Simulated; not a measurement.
# Hg2Na4O, r2SCAN: a self-consistent calculation at fixed positions

Program: an electronic-structure code (development build), plane waves with its own PAW datasets. The cell is a known structure type with other elements put in, at an estimated volume. It was generated, and needn't be a real material.

## Input

Lengths are in Å, energies in eV and positions fractional. Keys for the starting density, mixing and convergence are left out.

```yaml
crystal:
  lattice:
    - [0.0, 4.345056, 0.0]
    - [4.345056, 0.0, 0.0]
    - [2.172528, 2.172528, -7.441501]
  atoms:
    - { symbol: Hg, position: [0.357, 0.357, 0.286] }
    - { symbol: Hg, position: [0.643, 0.643, 0.714] }
    - { symbol: Na, position: [0.155, 0.155, 0.69] }
    - { symbol: Na, position: [0.845, 0.845, 0.31] }
    - { symbol: Na, position: [0.5, 0.0, 0.0] }
    - { symbol: Na, position: [0.0, 0.5, 0.0] }
    - { symbol: O, position: [0.0, 0.0, 0.0] }
kpoints:
  mp_grid: { grid: [4, 4, 3], shift: [0.0, 0.0, 0.0] }
magnetization:
  spin_polarized: false
scf:
  occupations: { method: methfessel_paxton, width: 0.0408 }
  lower_state_search: "off"
hamiltonian:
  pseudopotentials: { kind: paw }
  xc: r2scan
total_charge: -1
basis:
  ecutwfc: 500
```

## Result

- Free energy: -34172.0607 eV per cell, -4881.7230 eV per atom (its zero depends on the PAW datasets)
- Energy extrapolated to zero smearing: -34172.0602 eV per cell
- Valence electrons: 83
- k-points at the start of the run: 17
- Spin: not polarised

Electrons near each atom are the smooth valence density's integral over a sphere (radii in Å: Hg 1.40, Na 1.40, O 0.95). The spheres may overlap, only waves up to 11 Å⁻¹ are summed, and the values aren't ionic charges.

| Atom | Electrons |
|---|---|
| Hg 1 | 18.68 |
| Hg 2 | 18.68 |
| Na 3 | 8.43 |
| Na 4 | 8.43 |
| Na 5 | 8.65 |
| Na 6 | 8.65 |
| O 7 | 5.68 |

Long-wave Fourier components of the smooth valence density, as its integral over the cell times exp(-iG·r), in electrons:

| h k l | d, Å | Re | Im |
|---|---|---|---|
| 0 0 1 | 7.441 | 8.24 | 0.00 |
| 0 1 0 | 4.171 | -5.50 | 0.00 |
| 0 1 1 | 4.171 | -5.50 | 0.00 |
| 1 0 0 | 4.171 | -5.50 | 0.00 |
| 1 0 1 | 4.171 | -5.50 | 0.00 |
| 0 0 2 | 3.721 | -16.9 | 0.00 |
| 0 1 2 | 3.269 | 15.6 | 0.00 |
| 0 1 -1 | 3.269 | 15.6 | 0.00 |
| 1 0 2 | 3.269 | 15.6 | 0.00 |
| 1 0 -1 | 3.269 | 15.6 | 0.00 |
| 1 1 1 | 3.072 | 30.2 | 0.00 |
| 1 -1 0 | 3.072 | 30.2 | 0.00 |
| 1 1 0 | 2.840 | -18.5 | 0.00 |
| 1 1 2 | 2.840 | -18.5 | 0.00 |

This state isn't known to be the ground state.
